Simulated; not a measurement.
# LuK2B2O6, r2SCAN: a self-consistent calculation at fixed positions

Program: an electronic-structure code (development build), plane waves with its own PAW datasets. The cell is a known structure type with other elements put in, at an estimated volume, with no exact symmetry. It was generated, and needn't be a real material.

## Input

Lengths are in Å, energies in eV and positions fractional. Keys for the starting density, mixing and convergence are left out.

```yaml
crystal:
  lattice:
    - [2.92054333, 4.89031325, -0.0282625]
    - [-2.68527737, 4.75448202, 0.06345222]
    - [-0.17979602, -3.19247509, 6.18651681]
  atoms:
    - { symbol: Lu, position: [0.980941, 0.015744, 0.974078] }
    - { symbol: K, position: [0.190083, 0.217221, 0.621064] }
    - { symbol: K, position: [0.803217, 0.794923, 0.384001] }
    - { symbol: B, position: [0.427245, 0.39484, 0.211764] }
    - { symbol: B, position: [0.572786, 0.556487, 0.769505] }
    - { symbol: O, position: [0.255751, 0.270049, 0.214656] }
    - { symbol: O, position: [0.723282, 0.239921, 0.205343] }
    - { symbol: O, position: [0.258841, 0.699725, 0.212545] }
    - { symbol: O, position: [0.341607, 0.73115, 0.768645] }
    - { symbol: O, position: [0.718506, 0.769065, 0.787398] }
    - { symbol: O, position: [0.740305, 0.266222, 0.760005] }
kpoints:
  mp_grid: { grid: [4, 4, 3], shift: [0.0, 0.0, 0.0] }
magnetization:
  spin_polarized: false
scf:
  occupations: { method: cold, width: 0.2695 }
  lower_state_search: "off"
hamiltonian:
  pseudopotentials: { kind: paw }
  xc: r2scan
basis:
  ecutwfc: 500
```

## Result

- Free energy: -21563.4802 eV per cell, -1960.3164 eV per atom (its zero depends on the PAW datasets)
- Energy extrapolated to zero smearing: -21563.4914 eV per cell
- Valence electrons: 85
- k-points at the start of the run: 26
- Spin: not polarised

Electrons near each atom are the smooth valence density's integral over a sphere (radii in Å: Lu 1.40, K 1.40, B 1.15, O 0.95). The spheres may overlap, only waves up to 11 Å⁻¹ are summed, and the values aren't ionic charges.

| Atom | Electrons |
|---|---|
| Lu 1 | 23.06 |
| K 2 | 7.82 |
| K 3 | 7.82 |
| B 4 | 4.34 |
| B 5 | 5.46 |
| O 6 | 5.74 |
| O 7 | 5.77 |
| O 8 | 5.73 |
| O 9 | 6.02 |
| O 10 | 5.63 |
| O 11 | 5.94 |

Long-wave Fourier components of the smooth valence density, as its integral over the cell times exp(-iG·r), in electrons:

| h k l | d, Å | Re | Im |
|---|---|---|---|
| 0 0 1 | 6.196 | 18.3 | 4.10 |
| 1 0 0 | 4.751 | 16.2 | 3.39 |
| 1 1 -1 | 4.654 | 15.6 | -2.68 |
| 0 1 0 | 4.630 | 18.0 | -2.90 |
| 1 0 -1 | 4.412 | 20.1 | 1.69 |
| 1 1 0 | 4.292 | 21.3 | 1.39 |
| 0 1 -1 | 4.170 | 19.7 | -6.13 |
| 0 1 1 | 3.373 | 12.0 | 1.81 |
| 1 0 1 | 3.346 | 8.98 | 2.41 |
| 1 1 -2 | 3.331 | 9.81 | -2.45 |
| 0 0 2 | 3.098 | -10.3 | 2.51 |
| 1 0 -2 | 3.008 | 36.7 | -3.34 |
| 1 1 1 | 2.955 | 34.9 | 3.76 |
| 0 1 -2 | 2.881 | 33.7 | -7.47 |

This state isn't known to be the ground state.
